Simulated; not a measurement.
# Ta6Au2, r2SCAN: a self-consistent calculation at fixed positions

Program: an electronic-structure code (development build), plane waves with its own PAW datasets. The cell matches entry 1510309 of the Crystallography Open Database, at 1.032 times its volume per atom.

## Input

Lengths are in Å, energies in eV and positions fractional. Keys for the starting density, mixing and convergence are left out.

```yaml
crystal:
  lattice:
    - [5.274787, 0.0, 0.0]
    - [0.0, 5.274787, 0.0]
    - [0.0, 0.0, 5.274787]
  atoms:
    - { symbol: Ta, position: [0.25, 0.0, 0.5] }
    - { symbol: Ta, position: [0.5, 0.75, 0.0] }
    - { symbol: Ta, position: [0.75, 0.0, 0.5] }
    - { symbol: Ta, position: [0.5, 0.25, 0.0] }
    - { symbol: Ta, position: [0.0, 0.5, 0.75] }
    - { symbol: Ta, position: [0.0, 0.5, 0.25] }
    - { symbol: Au, position: [0.0, 0.0, 0.0] }
    - { symbol: Au, position: [0.5, 0.5, 0.5] }
kpoints:
  mp_grid: { grid: [4, 4, 4], shift: [0.5, 0.5, 0.5] }
magnetization:
  spin_polarized: false
scf:
  occupations: { method: gaussian, width: 0.0987 }
  lower_state_search: "off"
hamiltonian:
  pseudopotentials: { kind: paw }
  xc: r2scan
basis:
  ecutwfc: 500
```

## Result

- Free energy: -85993.3049 eV per cell, -10749.1631 eV per atom (its zero depends on the PAW datasets)
- Energy extrapolated to zero smearing: -85993.2832 eV per cell
- Valence electrons: 116
- k-points at the start of the run: 4
- Spin: not polarised

Electrons near each atom are the smooth valence density's integral over a sphere (radii in Å: Ta 1.40, Au 1.40). The spheres may overlap, only waves up to 11 Å⁻¹ are summed, and the values aren't ionic charges.

| Atom | Electrons |
|---|---|
| Ta 1 | 11.22 |
| Ta 2 | 11.22 |
| Ta 3 | 11.22 |
| Ta 4 | 11.22 |
| Ta 5 | 11.22 |
| Ta 6 | 11.22 |
| Au 7 | 18.10 |
| Au 8 | 18.10 |

Long-wave Fourier components of the smooth valence density, as its integral over the cell times exp(-iG·r), in electrons:

| h k l | d, Å | Re | Im |
|---|---|---|---|
| 0 1 1 | 3.730 | 11.1 | 0.00 |
| 0 1 -1 | 3.730 | 11.1 | 0.00 |
| 1 0 1 | 3.730 | 11.1 | 0.00 |
| 1 0 -1 | 3.730 | 11.1 | 0.00 |
| 1 1 0 | 3.730 | 11.1 | 0.00 |
| 1 -1 0 | 3.730 | 11.1 | 0.00 |
| 0 0 2 | 2.637 | 32.1 | 0.00 |
| 0 2 0 | 2.637 | 32.1 | 0.00 |
| 2 0 0 | 2.637 | 32.1 | 0.00 |
| 0 1 2 | 2.359 | 18.4 | 0.00 |
| 0 1 -2 | 2.359 | 18.4 | 0.00 |
| 0 2 1 | 2.359 | -18.4 | 0.00 |
| 0 2 -1 | 2.359 | -18.4 | 0.00 |
| 1 0 2 | 2.359 | -18.4 | 0.00 |

This state isn't known to be the ground state.
